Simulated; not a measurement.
# Fe4Lu2, r2SCAN: a self-consistent calculation at fixed positions

Program: an electronic-structure code (development build), plane waves with its own PAW datasets. The cell is a known structure type with other elements put in, at an estimated volume. It was generated, and needn't be a real material.

## Input

Lengths are in Å, energies in eV and positions fractional. Keys for the starting density, mixing and convergence are left out.

```yaml
crystal:
  lattice:
    - [0.0, 3.679781, 3.679781]
    - [3.679781, 0.0, 3.679781]
    - [3.679781, 3.679781, 0.0]
  atoms:
    - { symbol: Fe, position: [0.625, 0.625, 0.625] }
    - { symbol: Fe, position: [0.125, 0.625, 0.625] }
    - { symbol: Fe, position: [0.625, 0.625, 0.125] }
    - { symbol: Fe, position: [0.625, 0.125, 0.625] }
    - { symbol: Lu, position: [0.0, 0.0, 0.0] }
    - { symbol: Lu, position: [0.25, 0.25, 0.25] }
kpoints:
  mp_grid: { grid: [4, 4, 4], shift: [0.0, 0.0, 0.0] }
magnetization:
  spin_polarized: false
scf:
  occupations: { method: gaussian, width: 0.0985 }
  lower_state_search: "off"
hamiltonian:
  pseudopotentials: { kind: paw }
  xc: r2scan
basis:
  ecutwfc: 500
```

## Result

- Free energy: -47427.6590 eV per cell, -7904.6098 eV per atom (its zero depends on the PAW datasets)
- Energy extrapolated to zero smearing: -47427.6218 eV per cell
- Valence electrons: 114
- k-points at the start of the run: 8
- Spin: not polarised

Electrons near each atom are the smooth valence density's integral over a sphere (radii in Å: Fe 1.40, Lu 1.40). The spheres may overlap, only waves up to 11 Å⁻¹ are summed, and the values aren't ionic charges.

| Atom | Electrons |
|---|---|
| Fe 1 | 15.66 |
| Fe 2 | 15.66 |
| Fe 3 | 15.66 |
| Fe 4 | 15.66 |
| Lu 5 | 22.93 |
| Lu 6 | 22.93 |

Long-wave Fourier components of the smooth valence density, as its integral over the cell times exp(-iG·r), in electrons:

| h k l | d, Å | Re | Im |
|---|---|---|---|
| 0 0 1 | 4.249 | 1.28 | -1.28 |
| 0 1 0 | 4.249 | 1.28 | -1.28 |
| 1 0 0 | 4.249 | 1.28 | -1.28 |
| 1 1 1 | 4.249 | 1.28 | 1.28 |
| 0 1 -1 | 2.602 | 31.3 | 0.00 |
| 1 0 -1 | 2.602 | 31.3 | 0.00 |
| 1 1 2 | 2.602 | 31.3 | 0.00 |
| 1 2 1 | 2.602 | 31.3 | 0.00 |
| 1 -1 0 | 2.602 | 31.3 | 0.00 |
| 2 1 1 | 2.602 | 31.3 | 0.00 |
| 0 1 2 | 2.219 | 26.9 | 26.9 |
| 0 2 1 | 2.219 | 26.9 | 26.9 |
| 1 0 2 | 2.219 | 26.9 | 26.9 |
| 1 1 -1 | 2.219 | 26.9 | -26.9 |

This state isn't known to be the ground state.
